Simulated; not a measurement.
# ScGa2, PBE: a self-consistent calculation at fixed positions

Program: an electronic-structure code (development build), plane waves with its own PAW datasets. The cell is a known structure type with other elements put in, then strained and with its atoms displaced. It was generated, and needn't be a real material.

## Input

Lengths are in Å, energies in eV and positions fractional. Keys for the starting density, mixing and convergence are left out.

```yaml
crystal:
  lattice:
    - [2.014618, 3.628827, 0.017827]
    - [-2.016722, 3.630042, 0.016645]
    - [0.001131, 0.019052, 3.778873]
  atoms:
    - { symbol: Sc, position: [0.998572, 0.96358, 0.953553] }
    - { symbol: Ga, position: [0.349261, 0.365543, 0.491058] }
    - { symbol: Ga, position: [0.725712, 0.641247, 0.499148] }
kpoints:
  mp_grid: { grid: [5, 5, 5], shift: [0.0, 0.5, 0.5] }
magnetization:
  spin_polarized: false
scf:
  occupations: { method: fermi_dirac }
  lower_state_search: "off"
hamiltonian:
  pseudopotentials: { kind: paw }
  xc: pbe
basis:
  ecutwfc: 420
```

## Result

- Free energy: -9702.9090 eV per cell, -3234.3030 eV per atom (its zero depends on the PAW datasets)
- Energy extrapolated to zero smearing: -9702.8892 eV per cell
- Valence electrons: 37
- k-points at the start of the run: 63
- Spin: not polarised

Electrons near each atom are the smooth valence density's integral over a sphere (radii in Å: Sc 1.40, Ga 1.40). The spheres may overlap, only waves up to 11 Å⁻¹ are summed, and the values aren't ionic charges.

| Atom | Electrons |
|---|---|
| Sc 1 | 9.50 |
| Ga 2 | 12.43 |
| Ga 3 | 12.41 |

Long-wave Fourier components of the smooth valence density, as its integral over the cell times exp(-iG·r), in electrons:

| h k l | d, Å | Re | Im |
|---|---|---|---|
| 0 0 1 | 3.779 | -13.1 | 1.56 |
| 1 1 0 | 3.629 | -1.86 | 4.10 |
| 0 1 0 | 3.525 | -5.90 | 1.91 |
| 1 0 0 | 3.523 | -0.15 | 1.82 |
| 1 1 1 | 2.630 | 12.7 | 0.99 |
| 1 1 -1 | 2.605 | 12.5 | -2.38 |
| 1 0 1 | 2.584 | 11.0 | 0.43 |
| 0 1 1 | 2.583 | 15.2 | 2.81 |
| 0 1 -1 | 2.572 | 16.5 | -0.92 |
| 1 0 -1 | 2.570 | 11.6 | -3.27 |
| 1 2 0 | 2.075 | 17.1 | -1.87 |
| 2 1 0 | 2.074 | 16.6 | -5.59 |
| 1 -1 0 | 2.016 | 16.9 | -3.69 |
| 0 0 2 | 1.889 | 16.3 | 2.88 |

This state isn't known to be the ground state.
